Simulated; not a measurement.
# Ir4Lu4Ge4, r2SCAN: a self-consistent calculation at fixed positions

Program: an electronic-structure code (development build), plane waves with its own PAW datasets. The cell is strained, with displaced atoms. It was generated, and needn't be a real material.

## Input

Lengths are in Å, energies in eV and positions fractional. Keys for the starting density, mixing and convergence are left out.

```yaml
crystal:
  lattice:
    - [6.731658, -0.03459, 0.014245]
    - [-0.021752, 4.263428, -0.004687]
    - [0.016085, -0.008416, 7.64828]
  atoms:
    - { symbol: Ir, position: [0.333657, 0.315806, 0.436908] }
    - { symbol: Ir, position: [0.13343, 0.758495, 0.953704] }
    - { symbol: Ir, position: [0.849447, 0.257864, 0.077573] }
    - { symbol: Ir, position: [0.672098, 0.727337, 0.550824] }
    - { symbol: Lu, position: [0.015729, 0.277804, 0.700821] }
    - { symbol: Lu, position: [0.499279, 0.778128, 0.195129] }
    - { symbol: Lu, position: [0.479051, 0.29106, 0.808118] }
    - { symbol: Lu, position: [0.035799, 0.733166, 0.307928] }
    - { symbol: Ge, position: [0.212358, 0.256812, 0.10369] }
    - { symbol: Ge, position: [0.293593, 0.767352, 0.584878] }
    - { symbol: Ge, position: [0.71757, 0.201829, 0.392079] }
    - { symbol: Ge, position: [0.803186, 0.703454, 0.879447] }
kpoints:
  mp_grid: { grid: [3, 4, 3], shift: [0.0, 0.5, 0.5] }
magnetization:
  spin_polarized: false
scf:
  occupations: { method: cold, width: 0.0483 }
  lower_state_search: "off"
hamiltonian:
  pseudopotentials: { kind: paw }
  xc: r2scan
basis:
  ecutwfc: 500
```

## Result

- Free energy: -123991.3660 eV per cell, -10332.6138 eV per atom (its zero depends on the PAW datasets)
- Energy extrapolated to zero smearing: -123991.3652 eV per cell
- Valence electrons: 224
- k-points at the start of the run: 18
- Spin: not polarised

Electrons near each atom are the smooth valence density's integral over a sphere (radii in Å: Ir 1.40, Lu 1.40, Ge 1.40). The spheres may overlap, only waves up to 11 Å⁻¹ are summed, and the values aren't ionic charges.

| Atom | Electrons |
|---|---|
| Ir 1 | 16.27 |
| Ir 2 | 16.24 |
| Ir 3 | 16.11 |
| Ir 4 | 16.13 |
| Lu 5 | 22.97 |
| Lu 6 | 22.92 |
| Lu 7 | 22.85 |
| Lu 8 | 23.03 |
| Ge 9 | 13.48 |
| Ge 10 | 13.51 |
| Ge 11 | 13.34 |
| Ge 12 | 13.45 |

Long-wave Fourier components of the smooth valence density, as its integral over the cell times exp(-iG·r), in electrons:

| h k l | d, Å | Re | Im |
|---|---|---|---|
| 0 0 1 | 7.648 | -1.21 | -4.24 |
| 1 0 0 | 6.731 | 5.00 | -9.26 |
| 1 0 1 | 5.064 | 8.25 | 2.07 |
| 1 0 -1 | 5.043 | 11.8 | -0.93 |
| 0 1 0 | 4.263 | -13.5 | 1.57 |
| 0 0 2 | 3.824 | -13.4 | 1.73 |
| 0 1 -1 | 3.727 | -27.2 | 6.67 |
| 0 1 1 | 3.720 | 29.4 | -14.4 |
| 1 -1 0 | 3.618 | -1.52 | 2.33 |
| 1 1 0 | 3.585 | -3.74 | 2.92 |
| 2 0 0 | 3.366 | 18.3 | -3.79 |
| 1 0 2 | 3.331 | -9.84 | 1.09 |
| 1 0 -2 | 3.319 | 10.3 | 0.69 |
| 1 -1 1 | 3.276 | 7.16 | 7.48 |

This state isn't known to be the ground state.
